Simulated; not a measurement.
# Te2Cu3O6Br2Al, r2SCAN: a self-consistent calculation at fixed positions

Program: an electronic-structure code (development build), plane waves with its own PAW datasets. The cell is a crystal's, with a point defect. It was generated, and needn't be a real material.

## Input

Lengths are in Å, energies in eV and positions fractional. Keys for the starting density, mixing and convergence are left out.

```yaml
crystal:
  lattice:
    - [-8.326572, -0.042876, -0.036683]
    - [-1.410575, -3.145816, 4.408604]
    - [-1.377747, 3.186895, 4.447887]
  atoms:
    - { symbol: Te, position: [0.756225, 0.673613, 0.674966] }
    - { symbol: Te, position: [0.245941, 0.316223, 0.36428] }
    - { symbol: Cu, position: [0.641973, 0.083322, 0.083243] }
    - { symbol: Cu, position: [0.360302, 0.910424, 0.92363] }
    - { symbol: O, position: [0.625567, 0.374329, 0.772328] }
    - { symbol: O, position: [0.356146, 0.217012, 0.618971] }
    - { symbol: O, position: [0.344119, 0.611715, 0.216859] }
    - { symbol: O, position: [0.619606, 0.784572, 0.384194] }
    - { symbol: Cu, position: [0.52802, 0.494867, 0.488221] }
    - { symbol: O, position: [0.357761, 0.142597, 0.127085] }
    - { symbol: O, position: [0.599845, 0.872505, 0.867395] }
    - { symbol: Br, position: [0.860603, 0.223691, 0.210043] }
    - { symbol: Br, position: [0.136276, 0.816599, 0.7846] }
    - { symbol: Al, position: [0.030278, 0.42588, 0.844895] }
kpoints:
  mp_grid: { grid: [3, 4, 4], shift: [0.5, 0.0, 0.5] }
magnetization:
  spin_polarized: false
scf:
  occupations: { method: fermi_dirac }
  lower_state_search: "off"
hamiltonian:
  pseudopotentials: { kind: paw }
  xc: r2scan
basis:
  ecutwfc: 500
```

## Result

- Free energy: -43412.0495 eV per cell, -3100.8607 eV per atom (its zero depends on the PAW datasets)
- Energy extrapolated to zero smearing: -43411.9649 eV per cell
- Valence electrons: 142
- k-points at the start of the run: 24
- Spin: not polarised

Electrons near each atom are the smooth valence density's integral over a sphere (radii in Å: Te 1.40, Cu 1.40, O 0.95, Br 1.40, Al 1.40). The spheres may overlap, only waves up to 11 Å⁻¹ are summed, and the values aren't ionic charges.

| Atom | Electrons |
|---|---|
| Te 1 | 14.41 |
| Te 2 | 15.23 |
| Cu 3 | 18.82 |
| Cu 4 | 19.22 |
| O 5 | 5.72 |
| O 6 | 5.90 |
| O 7 | 5.79 |
| O 8 | 5.72 |
| Cu 9 | 19.14 |
| O 10 | 5.73 |
| O 11 | 5.73 |
| Br 12 | 6.21 |
| Br 13 | 6.19 |
| Al 14 | 2.15 |

Long-wave Fourier components of the smooth valence density, as its integral over the cell times exp(-iG·r), in electrons:

| h k l | d, Å | Re | Im |
|---|---|---|---|
| 1 0 0 | 7.953 | -53.1 | 0.53 |
| 0 0 1 | 5.184 | 3.33 | 1.51 |
| 0 1 0 | 5.123 | 4.18 | -2.06 |
| 1 1 0 | 4.716 | -12.5 | -4.55 |
| 1 0 1 | 4.705 | -9.80 | 0.34 |
| 1 1 1 | 4.478 | 13.1 | -1.89 |
| 0 1 1 | 4.434 | 23.0 | 2.76 |
| 1 0 -1 | 4.053 | 6.09 | -2.87 |
| 1 -1 0 | 3.989 | 5.63 | -2.68 |
| 2 0 0 | 3.976 | -16.4 | -5.85 |
| 2 1 1 | 3.524 | -6.42 | -7.01 |
| 2 1 0 | 3.461 | -10.4 | 5.82 |
| 1 -1 -1 | 3.461 | -81.4 | 2.97 |
| 2 0 1 | 3.435 | -7.32 | 7.61 |

This state isn't known to be the ground state.
